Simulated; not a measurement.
# Ge4Pd4, PBE with spin-orbit coupling: a self-consistent calculation at fixed positions

Program: an electronic-structure code (development build), plane waves with its own PAW datasets. The cell is a crystal's, with a point defect. It was generated, and needn't be a real material.

## Input

Lengths are in Å, energies in eV and positions fractional. Keys for the starting density, mixing and convergence are left out.

```yaml
crystal:
  lattice:
    - [5.894539, 0.00741, -0.099733]
    - [0.004461, 3.648933, -0.012176]
    - [-0.107961, -0.021893, 6.344155]
  atoms:
    - { symbol: Ge, position: [0.177452, 0.280468, 0.566991] }
    - { symbol: Ge, position: [0.368568, 0.74272, 0.113195] }
    - { symbol: Pd, position: [0.741435, 0.240452, 0.976227] }
    - { symbol: Ge, position: [0.850842, 0.724183, 0.434983] }
    - { symbol: Pd, position: [0.036813, 0.250272, 0.18321] }
    - { symbol: Pd, position: [0.473444, 0.793254, 0.697897] }
    - { symbol: Pd, position: [0.472805, 0.282216, 0.313817] }
    - { symbol: Ge, position: [0.992623, 0.709312, 0.791391] }
kpoints:
  mp_grid: { grid: [3, 5, 3], shift: [0.5, 0.0, 0.5] }
magnetization:
  noncollinear: true
  spin_orbit: true
scf:
  occupations: { method: fermi_dirac }
hamiltonian:
  pseudopotentials: { kind: paw_fr }
  xc: pbe
basis:
  ecutwfc: 420
```

## Result

- Free energy: -45078.6951 eV per cell, -5634.8369 eV per atom (its zero depends on the PAW datasets)
- Energy extrapolated to zero smearing: -45078.6479 eV per cell
- Valence electrons: 128
- k-points at the start of the run: 23
- Spin: spinor wavefunctions, with every site's spin moment under 0.01 μB

Electrons near each atom are the smooth valence density's integral over a sphere (radii in Å: Ge 1.40, Pd 1.40). The spheres may overlap, only waves up to 11 Å⁻¹ are summed, and the values aren't ionic charges.

| Atom | Electrons |
|---|---|
| Ge 1 | 13.19 |
| Ge 2 | 13.20 |
| Pd 3 | 17.61 |
| Ge 4 | 12.92 |
| Pd 5 | 17.74 |
| Pd 6 | 17.18 |
| Pd 7 | 17.64 |
| Ge 8 | 13.06 |

Long-wave Fourier components of the smooth valence density, as its integral over the cell times exp(-iG·r), in electrons:

| h k l | d, Å | Re | Im |
|---|---|---|---|
| 0 0 1 | 6.341 | 0.80 | -7.81 |
| 1 0 0 | 5.892 | 0.04 | -2.80 |
| 1 0 -1 | 4.391 | 4.73 | 7.37 |
| 1 0 1 | 4.245 | -1.94 | 11.4 |
| 0 1 0 | 3.649 | -5.28 | -5.80 |
| 0 1 -1 | 3.172 | 29.1 | -9.39 |
| 0 0 2 | 3.171 | -8.38 | -9.23 |
| 0 1 1 | 3.154 | -23.3 | -2.94 |
| 1 1 0 | 3.105 | -5.42 | -5.25 |
| 1 -1 0 | 3.099 | -4.14 | 7.66 |
| 2 0 0 | 2.946 | 20.5 | 13.3 |
| 1 0 -2 | 2.832 | 29.5 | 10.8 |
| 1 1 -1 | 2.815 | 29.7 | -2.67 |
| 1 -1 -1 | 2.798 | -27.0 | 18.0 |

This state isn't known to be the ground state.
